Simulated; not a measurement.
# Sb2Te2I2, r2SCAN: a self-consistent calculation at fixed positions

Program: an electronic-structure code (development build), plane waves with its own PAW datasets. The cell matches entry 1008205 of the Crystallography Open Database, at 1.004 times its volume per atom.

## Input

Lengths are in Å, energies in eV and positions fractional. Keys for the starting density, mixing and convergence are left out.

```yaml
crystal:
  lattice:
    - [7.57983151, 0.0, 0.0]
    - [1.58934147, 6.98988631, 0.0]
    - [-1.17969013, -1.01703916, 3.93654594]
  atoms:
    - { symbol: Sb, position: [0.75337, 0.51507, 0.1342] }
    - { symbol: Sb, position: [0.24663, 0.48493, 0.8658] }
    - { symbol: Te, position: [0.09445, 0.25352, 0.174] }
    - { symbol: Te, position: [0.90555, 0.74648, 0.826] }
    - { symbol: I, position: [0.63647, 0.20036, 0.4184] }
    - { symbol: I, position: [0.36353, 0.79964, 0.5816] }
kpoints:
  mp_grid: { grid: [3, 3, 5], shift: [0.5, 0.0, 0.0] }
magnetization:
  spin_polarized: false
scf:
  occupations: { method: fermi_dirac, width: 0.0621 }
  lower_state_search: "off"
hamiltonian:
  pseudopotentials: { kind: paw }
  xc: r2scan
basis:
  ecutwfc: 500
```

## Result

- Free energy: -42045.4566 eV per cell, -7007.5761 eV per atom (its zero depends on the PAW datasets)
- Energy extrapolated to zero smearing: -42045.4566 eV per cell
- Valence electrons: 96
- k-points at the start of the run: 23
- Spin: not polarised

Electrons near each atom are the smooth valence density's integral over a sphere (radii in Å: Sb 1.40, Te 1.40, I 1.40). The spheres may overlap, only waves up to 11 Å⁻¹ are summed, and the values aren't ionic charges.

| Atom | Electrons |
|---|---|
| Sb 1 | 12.90 |
| Sb 2 | 12.90 |
| Te 3 | 14.07 |
| Te 4 | 14.07 |
| I 5 | 15.06 |
| I 6 | 15.06 |

Long-wave Fourier components of the smooth valence density, as the integral over the cell of the density times exp(-iG·r), in electrons:

| h k l | d, Å | Re | Im |
|---|---|---|---|
| 1 0 0 | 7.195 | 4.20 | 0.00 |
| 0 1 0 | 6.768 | -17.4 | 0.00 |
| 1 1 0 | 5.352 | -3.27 | 0.00 |
| 1 -1 0 | 4.594 | -9.48 | 0.00 |
| 1 1 -1 | 3.937 | 3.11 | 0.00 |
| 0 0 1 | 3.937 | 3.11 | 0.00 |
| 0 1 -1 | 3.847 | 9.26 | 0.00 |
| 1 0 -1 | 3.843 | 9.26 | 0.00 |
| 2 0 0 | 3.598 | -15.2 | 0.00 |
| 2 1 0 | 3.398 | -22.3 | 0.00 |
| 0 2 0 | 3.384 | -19.7 | 0.00 |
| 1 2 0 | 3.259 | 9.02 | 0.00 |
| 1 0 1 | 3.162 | 31.6 | 0.00 |
| 2 1 -1 | 3.161 | 31.5 | 0.00 |

This state isn't known to be the ground state.
